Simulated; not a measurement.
# Co2Nb2Cl8, a composed functional: a self-consistent calculation at fixed positions

Program: an electronic-structure code (development build), plane waves with its own PAW datasets. The cell is a known structure type with other elements put in, then strained and with its atoms displaced. It was generated, and needn't be a real material.

## Input

Lengths are in Å, energies in eV and positions fractional. Keys for the starting density, mixing and convergence are left out.

```yaml
crystal:
  lattice:
    - [0.012186, 4.893942, 0.027947]
    - [7.816322, -2.427258, 0.006974]
    - [2.518351, -0.039872, -7.960148]
  atoms:
    - { symbol: Co, position: [0.209416, 0.374204, 0.205504] }
    - { symbol: Co, position: [0.826418, 0.608291, 0.818368] }
    - { symbol: Nb, position: [0.093449, 0.190927, 0.762144] }
    - { symbol: Nb, position: [0.931984, 0.797377, 0.2427] }
    - { symbol: Cl, position: [0.271689, 0.530113, 0.866269] }
    - { symbol: Cl, position: [0.748038, 0.45955, 0.133858] }
    - { symbol: Cl, position: [0.36377, 0.723498, 0.20854] }
    - { symbol: Cl, position: [0.669274, 0.283265, 0.78885] }
    - { symbol: Cl, position: [0.054007, 0.090695, 0.141317] }
    - { symbol: Cl, position: [0.899275, 0.876431, 0.851865] }
    - { symbol: Cl, position: [0.168048, 0.292259, 0.480128] }
    - { symbol: Cl, position: [0.857988, 0.719536, 0.542602] }
kpoints:
  mp_grid: { grid: [4, 3, 3], shift: [0.5, 0.0, 0.0] }
magnetization:
  spin_polarized: false
scf:
  occupations: { method: gaussian, width: 0.0268 }
  lower_state_search: "off"
hamiltonian:
  pseudopotentials: { kind: paw }
  xc: { exchange: slater, correlation: lyp }
basis:
  ecutwfc: 420
```

## Result

- Free energy: -27079.7980 eV per cell, -2256.6498 eV per atom (its zero depends on the PAW datasets)
- Energy extrapolated to zero smearing: -27079.7963 eV per cell
- Valence electrons: 116
- k-points at the start of the run: 18
- Spin: not polarised

Electrons near each atom are the smooth valence density's integral over a sphere (radii in Å: Co 1.39, Nb 1.40, Cl 1.28). The spheres may overlap, only waves up to 11 Å⁻¹ are summed, and the values aren't ionic charges.

| Atom | Electrons |
|---|---|
| Co 1 | 16.37 |
| Co 2 | 16.58 |
| Nb 3 | 11.29 |
| Nb 4 | 11.34 |
| Cl 5 | 6.11 |
| Cl 6 | 6.12 |
| Cl 7 | 6.19 |
| Cl 8 | 6.19 |
| Cl 9 | 6.31 |
| Cl 10 | 6.27 |
| Cl 11 | 6.32 |
| Cl 12 | 6.24 |

Long-wave Fourier components of the smooth valence density, as its integral over the cell times exp(-iG·r), in electrons:

| h k l | d, Å | Re | Im |
|---|---|---|---|
| 0 0 1 | 7.966 | 19.5 | 0.24 |
| 0 1 0 | 7.464 | -23.9 | -0.23 |
| 0 1 1 | 6.503 | -5.63 | 0.48 |
| 0 1 -1 | 4.780 | -7.81 | 1.66 |
| 1 0 0 | 4.662 | 35.2 | -0.97 |
| 1 -1 0 | 4.639 | 32.8 | -2.51 |
| 1 -1 -1 | 4.203 | -14.5 | 0.78 |
| 1 0 1 | 4.176 | -19.1 | 4.90 |
| 0 1 2 | 4.054 | -1.14 | -1.73 |
| 0 0 2 | 3.983 | -41.1 | 2.23 |
| 1 0 -1 | 3.886 | 24.0 | 0.27 |
| 0 2 1 | 3.851 | 42.8 | -0.33 |
| 1 -1 1 | 3.839 | 15.8 | -3.97 |
| 0 2 0 | 3.732 | -16.3 | 1.27 |

This state isn't known to be the ground state.
